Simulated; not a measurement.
# Si2Dy, r2SCAN: a self-consistent calculation at fixed positions

Program: an electronic-structure code (development build), plane waves with its own PAW datasets. The cell is a known structure type with other elements put in, at an estimated volume. It was generated, and needn't be a real material.

## Input

Lengths are in Å, energies in eV and positions fractional. Keys for the starting density, mixing and convergence are left out.

```yaml
crystal:
  lattice:
    - [2.044265, 3.540771, 0.0]
    - [-2.044265, 3.540771, 0.0]
    - [0.0, 0.0, 3.95903]
  atoms:
    - { symbol: Si, position: [0.3333, 0.3334, 0.5] }
    - { symbol: Si, position: [0.6666, 0.6667, 0.5] }
    - { symbol: Dy, position: [0.0, 0.0, 0.0] }
kpoints:
  mp_grid: { grid: [5, 5, 5], shift: [0.0, 0.0, 0.0] }
magnetization:
  spin_polarized: false
scf:
  occupations: { method: cold, width: 0.0107 }
  lower_state_search: "off"
hamiltonian:
  pseudopotentials: { kind: paw }
  xc: r2scan
basis:
  ecutwfc: 500
```

## Result

- Free energy: -11892.9132 eV per cell, -3964.3044 eV per atom (its zero depends on the PAW datasets)
- Energy extrapolated to zero smearing: -11892.9130 eV per cell
- Valence electrons: 28
- k-points at the start of the run: 27
- Spin: not polarised

Electrons near each atom are the smooth valence density's integral over a sphere (radii in Å: Si 1.40, Dy 1.40). The spheres may overlap, only waves up to 11 Å⁻¹ are summed, and the values aren't ionic charges.

| Atom | Electrons |
|---|---|
| Si 1 | 3.59 |
| Si 2 | 3.59 |
| Dy 3 | 17.92 |

Long-wave Fourier components of the smooth valence density, as the integral over the cell of the density times exp(-iG·r), in electrons:

| h k l | d, Å | Re | Im |
|---|---|---|---|
| 0 0 1 | 3.959 | 11.1 | 0.00 |
| 1 1 0 | 3.541 | 12.4 | 0.00 |
| 1 0 0 | 3.541 | 12.4 | 0.00 |
| 0 1 0 | 3.541 | 12.4 | 0.00 |
| 1 1 1 | 2.639 | 12.1 | 0.00 |
| 1 1 -1 | 2.639 | 12.1 | 0.00 |
| 0 1 1 | 2.639 | 12.1 | 0.00 |
| 0 1 -1 | 2.639 | 12.1 | 0.00 |
| 1 0 1 | 2.639 | 12.1 | 0.00 |
| 1 0 -1 | 2.639 | 12.1 | 0.00 |
| 2 1 0 | 2.044 | 8.96 | 0.00 |
| 1 2 0 | 2.044 | 8.96 | 0.00 |
| 1 -1 0 | 2.044 | 8.96 | 0.00 |
| 0 0 2 | 1.980 | 8.43 | 0.00 |

A later search on this cell and these settings reached a state 124 meV per atom lower, so the state above isn't the ground state. Spin polarisation was switched off, and a magnetic state may lie much lower.
